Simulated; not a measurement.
# S2Be2Na2, r2SCANh: a self-consistent calculation at fixed positions

Program: an electronic-structure code (development build), plane waves with its own PAW datasets. The cell is a known structure type with other elements put in, then strained and with its atoms displaced. It was generated, and needn't be a real material.

## Input

Lengths are in Å, energies in eV and positions fractional. Keys for the starting density, mixing and convergence are left out.

```yaml
crystal:
  lattice:
    - [3.890174, 0.045143, 0.037715]
    - [-1.905992, 3.333745, -0.021834]
    - [0.084822, -0.007731, 8.846184]
  atoms:
    - { symbol: S, position: [0.405633, 0.636938, 0.230585] }
    - { symbol: S, position: [0.562351, 0.314133, 0.771848] }
    - { symbol: Be, position: [0.314054, 0.682165, 0.758658] }
    - { symbol: Be, position: [0.701314, 0.395631, 0.253042] }
    - { symbol: Na, position: [0.123678, 0.073348, 0.052895] }
    - { symbol: Na, position: [0.923007, 0.917086, 0.523226] }
kpoints:
  mp_grid: { grid: [3, 3, 1], shift: [0, 0, 0] }
magnetization:
  spin_polarized: false
scf:
  occupations: { method: fermi_dirac }
hamiltonian:
  pseudopotentials: { kind: paw }
  xc: r2scanh
basis:
  ecutwfc: 500
```

## Result

The hybrid ran on the mesh above. Its free energy and density were then corrected to a 5×5×2 mesh, by adding the change that an r2SCAN run showed between the two meshes.

- Free energy: -4976.2019 eV per cell, -829.3670 eV per atom (its zero depends on the PAW datasets)
- Valence electrons: 34
- k-points at the start of the run: 5
- Spin: not polarised

Electrons near each atom are the smooth valence density's integral over a sphere (radii in Å: S 1.32, Be 1.31, Na 1.40). The spheres may overlap, only waves up to 11 Å⁻¹ are summed, and the values aren't ionic charges.

| Atom | Electrons |
|---|---|
| S 1 | 5.50 |
| S 2 | 5.38 |
| Be 3 | 1.79 |
| Be 4 | 2.10 |
| Na 5 | 8.41 |
| Na 6 | 8.25 |

Long-wave Fourier components of the smooth valence density, as its integral over the cell times exp(-iG·r), in electrons:

| h k l | d, Å | Re | Im |
|---|---|---|---|
| 0 0 1 | 8.845 | 1.05 | -1.59 |
| 0 0 2 | 4.423 | 3.26 | -6.62 |
| 1 0 0 | 3.399 | 4.90 | -2.21 |
| 0 1 0 | 3.356 | 7.99 | 0.04 |
| 1 -1 0 | 3.331 | 13.3 | -2.62 |
| 1 0 1 | 3.190 | -5.72 | -8.73 |
| 1 0 -1 | 3.156 | 1.52 | -6.67 |
| 0 1 -1 | 3.140 | -2.90 | -6.18 |
| 1 -1 1 | 3.136 | 3.55 | -3.47 |
| 0 1 1 | 3.135 | 2.01 | -6.39 |
| 1 -1 -1 | 3.100 | -4.46 | -0.08 |
| 0 0 3 | 2.948 | -4.34 | -2.63 |
| 1 0 2 | 2.716 | 10.5 | -4.84 |
| 1 -1 2 | 2.684 | 10.5 | -7.31 |

This state isn't known to be the ground state.
